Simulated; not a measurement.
# Mn2Sn2Sr2, a composed functional: a self-consistent calculation at fixed positions

Program: an electronic-structure code (development build), plane waves with its own PAW datasets. The cell is a known structure type with other elements put in, then strained and with its atoms displaced. It was generated, and needn't be a real material.

## Input

Lengths are in Å, energies in eV and positions fractional. Keys for the starting density, mixing and convergence are left out.

```yaml
crystal:
  lattice:
    - [4.715121, 0.016306, 0.026318]
    - [0.016306, 4.640582, -0.014193]
    - [0.04374, -0.023588, 7.667342]
  atoms:
    - { symbol: Mn, position: [0.014809, 0.984792, 0.012492] }
    - { symbol: Mn, position: [0.47957, 0.49302, 0.026532] }
    - { symbol: Sn, position: [0.005539, 0.491786, 0.651205] }
    - { symbol: Sn, position: [0.47011, 0.987857, 0.312229] }
    - { symbol: Sr, position: [0.994458, 0.485089, 0.20267] }
    - { symbol: Sr, position: [0.492953, 0.982719, 0.812113] }
kpoints:
  mp_grid: { grid: [4, 4, 3], shift: [0.0, 0.0, 0.0] }
magnetization:
  spin_polarized: false
scf:
  occupations: { method: fermi_dirac }
  lower_state_search: "off"
hamiltonian:
  pseudopotentials: { kind: paw }
  xc:
    exchange: { pbe: { weight: 1.0, kappa: 0.993, mu: 0.1604 } }
    correlation: { pbe: { weight: 1.0, beta: 0.0322 } }
basis:
  ecutwfc: 420
```

## Result

- Free energy: -26800.5733 eV per cell, -4466.7622 eV per atom (its zero depends on the PAW datasets)
- Energy extrapolated to zero smearing: -26800.3212 eV per cell
- Valence electrons: 78
- k-points at the start of the run: 26
- Spin: not polarised

Electrons near each atom are the smooth valence density's integral over a sphere (radii in Å: Mn 1.40, Sn 1.40, Sr 1.40). The spheres may overlap, only waves up to 11 Å⁻¹ are summed, and the values aren't ionic charges.

| Atom | Electrons |
|---|---|
| Mn 1 | 14.23 |
| Mn 2 | 14.24 |
| Sn 3 | 12.07 |
| Sn 4 | 12.12 |
| Sr 5 | 8.31 |
| Sr 6 | 8.22 |

Long-wave Fourier components of the smooth valence density, as its integral over the cell times exp(-iG·r), in electrons:

| h k l | d, Å | Re | Im |
|---|---|---|---|
| 0 0 1 | 7.667 | 21.6 | -5.15 |
| 1 0 0 | 4.715 | 0.24 | -5.33 |
| 0 1 0 | 4.640 | -0.08 | 1.03 |
| 1 0 1 | 4.037 | -3.76 | 4.96 |
| 1 0 -1 | 3.996 | -1.06 | -8.56 |
| 0 1 -1 | 3.981 | 2.63 | 5.54 |
| 0 1 1 | 3.959 | 2.55 | -4.09 |
| 0 0 2 | 3.833 | 3.67 | -7.24 |
| 1 1 0 | 3.319 | -5.62 | -1.98 |
| 1 -1 0 | 3.296 | -5.90 | -0.73 |
| 1 1 1 | 3.050 | 23.8 | 0.51 |
| 1 1 -1 | 3.042 | 26.7 | 3.95 |
| 1 -1 1 | 3.041 | 23.8 | -2.46 |
| 1 -1 -1 | 3.014 | 26.5 | 0.55 |

This state isn't known to be the ground state.
